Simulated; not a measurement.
# GaFe3, PBE: a self-consistent calculation at fixed positions

Program: an electronic-structure code (development build), plane waves with its own PAW datasets. The cell matches entry 1525230 of the Crystallography Open Database, at 0.987 times its volume per atom.

## Input

Lengths are in Å, energies in eV and positions fractional. Keys for the starting density, mixing and convergence are left out.

```yaml
crystal:
  lattice:
    - [3.68486047, 0.0, 0.0]
    - [0.0, 3.68486047, 0.0]
    - [0.0, 0.0, 3.68486047]
  atoms:
    - { symbol: Ga, position: [0.0, 0.0, 0.0] }
    - { symbol: Fe, position: [0.0, 0.5, 0.5], spin: 4, spin_axis: [0.0, 0.0, 1.0] }
    - { symbol: Fe, position: [0.5, 0.0, 0.5], spin: -4, spin_axis: [0.0, 0.0, 1.0] }
    - { symbol: Fe, position: [0.5, 0.5, 0.0], spin: 4, spin_axis: [0.0, 0.0, 1.0] }
kpoints:
  mp_grid: { grid: [5, 5, 5], shift: [0.0, 0.0, 0.0] }
magnetization:
  noncollinear: true
  spin_orbit: false
scf:
  occupations: { method: fermi_dirac }
hamiltonian:
  pseudopotentials: { kind: paw }
  xc: pbe
basis:
  ecutwfc: 420
```

## Result

- Free energy: -17224.9840 eV per cell, -4306.2460 eV per atom (its zero depends on the PAW datasets)
- Energy extrapolated to zero smearing: -17224.9450 eV per cell
- Valence electrons: 61
- k-points at the start of the run: 18
- Spin: spinor wavefunctions
- Total spin moment of the cell: about (0.0, 0.0, 7.0) μB

Electrons near each atom are the smooth valence density's integral over a sphere (radii in Å: Ga 1.40, Fe 1.40). The spheres may overlap, only waves up to 11 Å⁻¹ are summed, and the values aren't ionic charges. The spin moments are the program's own, under a smooth weight round each atom that overlaps its neighbours', so an atom can show some of a neighbour's spin and they needn't add up to the total.

| Atom | Electrons | Spin moment (x, y, z), μB |
|---|---|---|
| Ga 1 | 12.48 | 0.00, 0.00, -0.05 |
| Fe 2 | 15.80 | 0.00, 0.00, 2.31 |
| Fe 3 | 15.80 | 0.00, 0.00, 2.31 |
| Fe 4 | 15.80 | 0.00, 0.00, 2.31 |

Long-wave Fourier components of the smooth valence density, as its integral over the cell times exp(-iG·r), in electrons:

| h k l | d, Å | Re | Im |
|---|---|---|---|
| 0 0 1 | 3.685 | -2.65 | 0.00 |
| 0 1 0 | 3.685 | -2.65 | 0.00 |
| 1 0 0 | 3.685 | -2.65 | 0.00 |
| 0 1 1 | 2.606 | -2.05 | 0.00 |
| 0 1 -1 | 2.606 | -2.05 | 0.00 |
| 1 0 1 | 2.606 | -2.05 | 0.00 |
| 1 0 -1 | 2.606 | -2.05 | 0.00 |
| 1 1 0 | 2.606 | -2.05 | 0.00 |
| 1 -1 0 | 2.606 | -2.05 | 0.00 |
| 1 1 1 | 2.127 | 33.8 | 0.00 |
| 1 1 -1 | 2.127 | 33.8 | 0.00 |
| 1 -1 1 | 2.127 | 33.8 | 0.00 |
| 1 -1 -1 | 2.127 | 33.8 | 0.00 |
| 0 0 2 | 1.842 | 29.5 | 0.00 |

This state isn't known to be the ground state.
